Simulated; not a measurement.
# S4Bi4Cl4, r2SCAN with spin-orbit coupling: a self-consistent calculation at fixed positions

Program: an electronic-structure code (development build), plane waves with its own PAW datasets. The cell is strained, with displaced atoms. It was generated, and needn't be a real material.

## Input

Lengths are in Å, energies in eV and positions fractional. Keys for the starting density, mixing and convergence are left out.

```yaml
crystal:
  lattice:
    - [7.502631, -0.000679, -0.002705]
    - [-0.00035, 3.894155, -0.001822]
    - [-0.003487, -0.004557, 9.706968]
  atoms:
    - { symbol: S, position: [0.825028, 0.275307, 0.949617] }
    - { symbol: S, position: [0.664342, 0.753659, 0.486255] }
    - { symbol: S, position: [0.351488, 0.265986, 0.554219] }
    - { symbol: S, position: [0.180615, 0.724476, 0.058349] }
    - { symbol: Bi, position: [0.151078, 0.309414, 0.86881] }
    - { symbol: Bi, position: [0.362578, 0.750944, 0.356589] }
    - { symbol: Bi, position: [0.615454, 0.210952, 0.615568] }
    - { symbol: Bi, position: [0.826703, 0.784925, 0.146277] }
    - { symbol: Cl, position: [0.522779, 0.212126, 0.191631] }
    - { symbol: Cl, position: [0.990044, 0.682999, 0.715522] }
    - { symbol: Cl, position: [0.048433, 0.287839, 0.323142] }
    - { symbol: Cl, position: [0.445527, 0.745664, 0.788569] }
kpoints:
  mp_grid: { grid: [3, 5, 2], shift: [0.5, 0.5, 0.0] }
magnetization:
  noncollinear: true
  spin_orbit: true
scf:
  occupations: { method: gaussian, width: 0.0165 }
hamiltonian:
  pseudopotentials: { kind: paw_fr }
  xc: r2scan
basis:
  ecutwfc: 500
```

## Result

- Free energy: -57466.7727 eV per cell, -4788.8977 eV per atom (its zero depends on the PAW datasets)
- Energy extrapolated to zero smearing: -57466.7727 eV per cell
- Valence electrons: 112
- k-points at the start of the run: 16
- Spin: spinor wavefunctions, with every site's spin moment under 0.01 μB

Electrons near each atom are the smooth valence density's integral over a sphere (radii in Å: S 1.32, Bi 1.40, Cl 1.28). The spheres may overlap, only waves up to 11 Å⁻¹ are summed, and the values aren't ionic charges.

| Atom | Electrons |
|---|---|
| S 1 | 5.28 |
| S 2 | 5.73 |
| S 3 | 5.77 |
| S 4 | 5.35 |
| Bi 5 | 12.86 |
| Bi 6 | 12.69 |
| Bi 7 | 13.45 |
| Bi 8 | 12.63 |
| Cl 9 | 6.26 |
| Cl 10 | 6.30 |
| Cl 11 | 6.21 |
| Cl 12 | 6.28 |

Long-wave Fourier components of the smooth valence density, as its integral over the cell times exp(-iG·r), in electrons:

| h k l | d, Å | Re | Im |
|---|---|---|---|
| 0 0 1 | 9.707 | -1.82 | -0.51 |
| 1 0 0 | 7.503 | -5.63 | -2.85 |
| 1 0 -1 | 5.938 | 19.5 | -1.21 |
| 1 0 1 | 5.934 | 24.8 | 0.18 |
| 0 0 2 | 4.854 | -7.44 | -1.29 |
| 1 0 -2 | 4.077 | -28.3 | -2.87 |
| 1 0 2 | 4.074 | 24.7 | 9.54 |
| 0 1 0 | 3.894 | -2.47 | 0.56 |
| 2 0 0 | 3.751 | 0.09 | -1.39 |
| 0 1 -1 | 3.615 | -17.0 | 5.51 |
| 0 1 1 | 3.613 | 12.2 | -3.68 |
| 2 0 -1 | 3.500 | -22.5 | -3.02 |
| 2 0 1 | 3.498 | 9.12 | 5.19 |
| 1 -1 0 | 3.457 | -5.48 | 6.43 |

This state isn't known to be the ground state.
